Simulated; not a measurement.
# Te6CrCs2, PBE: a self-consistent calculation at fixed positions

Program: an electronic-structure code (development build), plane waves with its own PAW datasets. The cell is a known structure type with other elements put in, at an estimated volume. It was generated, and needn't be a real material.

## Input

Lengths are in Å, energies in eV and positions fractional. Keys for the starting density, mixing and convergence are left out.

```yaml
crystal:
  lattice:
    - [0.0, 5.452036, 5.452036]
    - [5.452036, 0.0, 5.452036]
    - [5.452036, 5.452036, 0.0]
  atoms:
    - { symbol: Te, position: [0.808, 0.192, 0.192] }
    - { symbol: Te, position: [0.192, 0.808, 0.192] }
    - { symbol: Te, position: [0.192, 0.808, 0.808] }
    - { symbol: Te, position: [0.808, 0.192, 0.808] }
    - { symbol: Te, position: [0.192, 0.192, 0.808] }
    - { symbol: Te, position: [0.808, 0.808, 0.192] }
    - { symbol: Cr, position: [0.0, 0.0, 0.0] }
    - { symbol: Cs, position: [0.25, 0.25, 0.25] }
    - { symbol: Cs, position: [0.75, 0.75, 0.75] }
kpoints:
  mp_grid: { grid: [3, 3, 3], shift: [0.0, 0.0, 0.0] }
magnetization:
  spin_polarized: false
scf:
  occupations: { method: gaussian, width: 0.0504 }
  lower_state_search: "off"
hamiltonian:
  pseudopotentials: { kind: paw }
  xc: pbe
basis:
  ecutwfc: 420
```

## Result

- Free energy: -56585.6218 eV per cell, -6287.2913 eV per atom (its zero depends on the PAW datasets)
- Energy extrapolated to zero smearing: -56585.6101 eV per cell
- Valence electrons: 128
- k-points at the start of the run: 4
- Spin: not polarised

Electrons near each atom are the smooth valence density's integral over a sphere (radii in Å: Te 1.40, Cr 1.40, Cs 1.40). The spheres may overlap, only waves up to 11 Å⁻¹ are summed, and the values aren't ionic charges.

| Atom | Electrons |
|---|---|
| Te 1 | 14.47 |
| Te 2 | 14.47 |
| Te 3 | 14.47 |
| Te 4 | 14.47 |
| Te 5 | 14.47 |
| Te 6 | 14.47 |
| Cr 7 | 17.11 |
| Cs 8 | 6.70 |
| Cs 9 | 6.70 |

Long-wave Fourier components of the smooth valence density, as its integral over the cell times exp(-iG·r), in electrons:

| h k l | d, Å | Re | Im |
|---|---|---|---|
| 0 1 0 | 6.295 | 42.3 | 0.00 |
| 1 0 0 | 6.295 | 42.3 | 0.00 |
| 0 0 1 | 6.295 | 42.3 | 0.00 |
| 1 1 1 | 6.295 | 42.3 | 0.00 |
| 0 1 1 | 5.452 | 33.4 | 0.00 |
| 1 0 1 | 5.452 | 33.4 | 0.00 |
| 1 1 0 | 5.452 | 33.4 | 0.00 |
| 1 -1 0 | 3.855 | 8.88 | 0.00 |
| 0 1 -1 | 3.855 | 8.88 | 0.00 |
| 1 0 -1 | 3.855 | 8.88 | 0.00 |
| 1 2 1 | 3.855 | 8.88 | 0.00 |
| 2 1 1 | 3.855 | 8.88 | 0.00 |
| 1 1 2 | 3.855 | 8.88 | 0.00 |
| 0 2 1 | 3.288 | 6.79 | 0.00 |

This state isn't known to be the ground state.
